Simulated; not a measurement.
# F6MoNa, r2SCAN: a self-consistent calculation at fixed positions

Program: an electronic-structure code (development build), plane waves with its own PAW datasets. The cell matches entry 1535938 of the Crystallography Open Database, at 1.025 times its volume per atom.

## Input

Lengths are in Å, energies in eV and positions fractional. Keys for the starting density, mixing and convergence are left out.

```yaml
crystal:
  lattice:
    - [0.0, 4.131453, 4.131453]
    - [4.131453, 0.0, 4.131453]
    - [4.131453, 4.131453, 0.0]
  atoms:
    - { symbol: F, position: [0.788, 0.212, 0.212] }
    - { symbol: F, position: [0.212, 0.788, 0.212] }
    - { symbol: F, position: [0.212, 0.788, 0.788] }
    - { symbol: F, position: [0.788, 0.212, 0.788] }
    - { symbol: F, position: [0.212, 0.212, 0.788] }
    - { symbol: F, position: [0.788, 0.788, 0.212] }
    - { symbol: Mo, position: [0.0, 0.0, 0.0] }
    - { symbol: Na, position: [0.5, 0.5, 0.5] }
kpoints:
  mp_grid: { grid: [4, 4, 4], shift: [0.0, 0.0, 0.0] }
magnetization:
  spin_polarized: false
scf:
  occupations: { method: fermi_dirac, width: 0.1197 }
  lower_state_search: "off"
hamiltonian:
  pseudopotentials: { kind: paw }
  xc: r2scan
basis:
  ecutwfc: 500
```

## Result

- Free energy: -11317.7137 eV per cell, -1414.7142 eV per atom (its zero depends on the PAW datasets)
- Energy extrapolated to zero smearing: -11317.5575 eV per cell
- Valence electrons: 65
- k-points at the start of the run: 8
- Spin: not polarised

Electrons near each atom are the smooth valence density's integral over a sphere (radii in Å: F 0.96, Mo 1.40, Na 1.40). The spheres may overlap, only waves up to 11 Å⁻¹ are summed, and the values aren't ionic charges.

| Atom | Electrons |
|---|---|
| F 1 | 6.87 |
| F 2 | 6.87 |
| F 3 | 6.87 |
| F 4 | 6.87 |
| F 5 | 6.87 |
| F 6 | 6.87 |
| Mo 7 | 15.85 |
| Na 8 | 8.24 |

Long-wave Fourier components of the smooth valence density, as its integral over the cell times exp(-iG·r), in electrons:

| h k l | d, Å | Re | Im |
|---|---|---|---|
| 0 1 0 | 4.771 | 11.8 | 0.00 |
| 1 0 0 | 4.771 | 11.8 | 0.00 |
| 0 0 1 | 4.771 | 11.8 | 0.00 |
| 1 1 1 | 4.771 | 11.8 | 0.00 |
| 0 1 1 | 4.131 | 30.7 | 0.00 |
| 1 0 1 | 4.131 | 30.7 | 0.00 |
| 1 1 0 | 4.131 | 30.7 | 0.00 |
| 1 -1 0 | 2.921 | 5.46 | 0.00 |
| 0 1 -1 | 2.921 | 5.46 | 0.00 |
| 1 0 -1 | 2.921 | 5.46 | 0.00 |
| 1 1 2 | 2.921 | 5.46 | 0.00 |
| 1 2 1 | 2.921 | 5.46 | 0.00 |
| 2 1 1 | 2.921 | 5.46 | 0.00 |
| 0 2 1 | 2.491 | -1.81 | 0.00 |

This state isn't known to be the ground state.
